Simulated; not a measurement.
# Sn3Er3Au3, PBE: a self-consistent calculation at fixed positions

Program: an electronic-structure code (development build), plane waves with its own PAW datasets. The cell is a slab in vacuum. It was generated, and needn't be a real material.

## Input

Lengths are in Å, energies in eV and positions fractional. Keys for the starting density, mixing and convergence are left out.

```yaml
crystal:
  lattice:
    - [4.765388, 0.0, 0.0]
    - [2.684077, -3.97605, 0.0]
    - [0.0, 0.0, 20.091375]
  atoms:
    - { symbol: Sn, position: [0.061501, 0.114868, 0.046839] }
    - { symbol: Sn, position: [0.390541, 0.481202, 0.248834] }
    - { symbol: Sn, position: [0.751992, 0.789475, 0.433894] }
    - { symbol: Er, position: [0.735264, 0.759417, 0.134959] }
    - { symbol: Er, position: [0.180535, 0.113971, 0.316207] }
    - { symbol: Er, position: [0.440317, 0.442146, 0.514527] }
    - { symbol: Au, position: [0.461053, 0.403645, 0.088995] }
    - { symbol: Au, position: [0.803733, 0.771624, 0.2767] }
    - { symbol: Au, position: [0.161973, 0.076234, 0.49686] }
kpoints:
  mp_grid: { grid: [5, 5, 1], shift: [0.5, 0.0, 0.0] }
magnetization:
  spin_polarized: false
scf:
  occupations: { method: fermi_dirac }
  lower_state_search: "off"
hamiltonian:
  pseudopotentials: { kind: paw }
  xc: pbe
basis:
  ecutwfc: 420
```

## Result

- Free energy: -93780.2008 eV per cell, -10420.0223 eV per atom (its zero depends on the PAW datasets)
- Energy extrapolated to zero smearing: -93779.3188 eV per cell
- Valence electrons: 165
- k-points at the start of the run: 13
- Spin: not polarised

Electrons near each atom are the smooth valence density's integral over a sphere (radii in Å: Sn 1.40, Er 1.40, Au 1.40). The spheres may overlap, only waves up to 11 Å⁻¹ are summed, and the values aren't ionic charges.

| Atom | Electrons |
|---|---|
| Sn 1 | 12.27 |
| Sn 2 | 12.53 |
| Sn 3 | 12.31 |
| Er 4 | 20.08 |
| Er 5 | 20.21 |
| Er 6 | 20.15 |
| Au 7 | 18.01 |
| Au 8 | 18.23 |
| Au 9 | 18.04 |

Long-wave Fourier components of the smooth valence density, as its integral over the cell times exp(-iG·r), in electrons:

| h k l | d, Å | Re | Im |
|---|---|---|---|
| 0 0 1 | 20.091 | -21.3 | -86.4 |
| 0 0 2 | 10.046 | 19.5 | -16.4 |
| 0 0 3 | 6.697 | -23.8 | -11.4 |
| 0 0 4 | 5.023 | 30.7 | -40.3 |
| 1 1 0 | 4.222 | -9.95 | -1.65 |
| 1 1 1 | 4.132 | 1.99 | 28.1 |
| 1 1 -1 | 4.132 | -0.70 | -15.1 |
| 0 0 5 | 4.018 | -70.4 | -13.8 |
| 0 1 0 | 3.976 | 0.93 | 1.18 |
| 1 0 0 | 3.950 | -10.1 | -6.89 |
| 0 1 1 | 3.900 | 6.28 | 0.84 |
| 0 1 -1 | 3.900 | -20.1 | 6.70 |
| 1 1 2 | 3.892 | 39.3 | -17.3 |
| 1 1 -2 | 3.892 | 10.2 | 4.85 |

This state isn't known to be the ground state.
